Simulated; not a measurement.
# As2S2Ce2, PBE: a self-consistent calculation at fixed positions

Program: an electronic-structure code (development build), plane waves with its own PAW datasets. The cell is a known structure type with other elements put in, at an estimated volume. It was generated, and needn't be a real material.

## Input

Lengths are in Å, energies in eV and positions fractional. Keys for the starting density, mixing and convergence are left out.

```yaml
crystal:
  lattice:
    - [4.021103, 0.0, 0.0]
    - [0.0, 4.021103, 0.0]
    - [0.0, 0.0, 8.467774]
  atoms:
    - { symbol: As, position: [0.0, 0.0, 0.0] }
    - { symbol: As, position: [0.5, 0.5, 0.0] }
    - { symbol: S, position: [0.5, 0.0, 0.6334] }
    - { symbol: S, position: [0.0, 0.5, 0.3666] }
    - { symbol: Ce, position: [0.5, 0.0, 0.2888] }
    - { symbol: Ce, position: [0.0, 0.5, 0.7112] }
kpoints:
  mp_grid: { grid: [5, 5, 2], shift: [0.5, 0.5, 0.0] }
magnetization:
  spin_polarized: false
scf:
  occupations: { method: fermi_dirac, width: 0.1074 }
  lower_state_search: "off"
hamiltonian:
  pseudopotentials: { kind: paw }
  xc: pbe
basis:
  ecutwfc: 420
```

## Result

- Free energy: -24677.1265 eV per cell, -4112.8544 eV per atom (its zero depends on the PAW datasets)
- Energy extrapolated to zero smearing: -24676.9022 eV per cell
- Valence electrons: 66
- k-points at the start of the run: 12
- Spin: not polarised

Electrons near each atom are the smooth valence density's integral over a sphere (radii in Å: As 1.40, S 1.32, Ce 1.40). The spheres may overlap, only waves up to 11 Å⁻¹ are summed, and the values aren't ionic charges.

| Atom | Electrons |
|---|---|
| As 1 | 13.94 |
| As 2 | 13.94 |
| S 3 | 5.37 |
| S 4 | 5.37 |
| Ce 5 | 9.29 |
| Ce 6 | 9.29 |

Long-wave Fourier components of the smooth valence density, as its integral over the cell times exp(-iG·r), in electrons:

| h k l | d, Å | Re | Im |
|---|---|---|---|
| 0 0 1 | 8.468 | 16.0 | 0.00 |
| 0 0 2 | 4.234 | 10.6 | 0.00 |
| 0 1 1 | 3.632 | 0.00 | -6.46 |
| 0 1 -1 | 3.632 | 0.00 | 6.46 |
| 1 0 1 | 3.632 | 0.00 | 6.46 |
| 1 0 -1 | 3.632 | 0.00 | -6.46 |
| 0 1 2 | 2.916 | 0.00 | -1.02 |
| 0 1 -2 | 2.916 | 0.00 | 1.02 |
| 1 0 2 | 2.916 | 0.00 | 1.02 |
| 1 0 -2 | 2.916 | 0.00 | -1.02 |
| 1 1 0 | 2.843 | 6.30 | 0.00 |
| 1 -1 0 | 2.843 | 6.30 | 0.00 |
| 0 0 3 | 2.823 | 28.2 | 0.00 |
| 1 1 1 | 2.695 | 23.3 | 0.00 |

This state isn't known to be the ground state.
